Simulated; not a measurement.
# Ce2N2, PBE: a self-consistent calculation at fixed positions

Program: an electronic-structure code (development build), plane waves with its own PAW datasets. The cell matches entry 9008612 of the Crystallography Open Database, at 1.043 times its volume per atom.

## Input

Lengths are in Å, energies in eV and positions fractional. Keys for the starting density, mixing and convergence are left out.

```yaml
crystal:
  lattice:
    - [2.54087769, 2.54087769, 5.08175537]
    - [5.08175537, 2.54087769, 2.54087769]
    - [2.54087769, 5.08175537, 2.54087769]
  atoms:
    - { symbol: Ce, position: [0.0, 0.0, 0.0] }
    - { symbol: Ce, position: [0.5, 0.5, 0.5] }
    - { symbol: "N", position: [0.25, 0.25, 0.25] }
    - { symbol: "N", position: [0.75, 0.75, 0.75] }
kpoints:
  mp_grid: { grid: [6, 6, 6], shift: [0.5, 0.5, 0.5] }
magnetization:
  spin_polarized: true
scf:
  occupations: { method: fermi_dirac, width: 0.0181 }
hamiltonian:
  pseudopotentials: { kind: paw }
  xc: pbe
basis:
  ecutwfc: 420
```

## Result

- Free energy: -13925.0698 eV per cell, -3481.2675 eV per atom (its zero depends on the PAW datasets)
- Energy extrapolated to zero smearing: -13925.0671 eV per cell
- Valence electrons: 34
- k-points at the start of the run: 28
- Spin: collinear
- Total spin moment of the cell: about 0.2 μB

Electrons near each atom are the smooth valence density's integral over a sphere (radii in Å: Ce 1.40, N 1.02). The spheres may overlap, only waves up to 11 Å⁻¹ are summed, and the values aren't ionic charges. The spin moments are the program's own, from other spheres that don't overlap.

| Atom | Electrons | Spin moment, μB |
|---|---|---|
| Ce 1 | 9.42 | 0.09 |
| Ce 2 | 9.42 | 0.09 |
| N 3 | 4.77 | -0.01 |
| N 4 | 4.77 | -0.01 |

Long-wave Fourier components of the smooth valence density, as its integral over the cell times exp(-iG·r), in electrons:

| h k l | d, Å | Re | Im |
|---|---|---|---|
| 2 2 2 | 2.934 | 1.95 | 0.00 |
| 0 1 1 | 2.934 | 1.95 | 0.00 |
| 1 0 1 | 2.934 | 1.95 | 0.00 |
| 1 1 0 | 2.934 | 1.95 | 0.00 |
| 1 1 2 | 2.541 | 12.4 | 0.00 |
| 1 2 1 | 2.541 | 12.4 | 0.00 |
| 2 1 1 | 2.541 | 12.4 | 0.00 |
| 2 3 3 | 1.797 | 4.73 | 0.00 |
| 3 2 3 | 1.797 | 4.73 | 0.00 |
| 3 3 2 | 1.797 | 4.73 | 0.00 |
| 1 0 -1 | 1.797 | 4.73 | 0.00 |
| 1 -1 0 | 1.797 | 4.73 | 0.00 |
| 0 1 -1 | 1.797 | 4.73 | 0.00 |
| 3 3 4 | 1.532 | -2.29 | 0.00 |

This state isn't known to be the ground state. An open f shell has many self-consistent states, and a run often ends in a higher one.
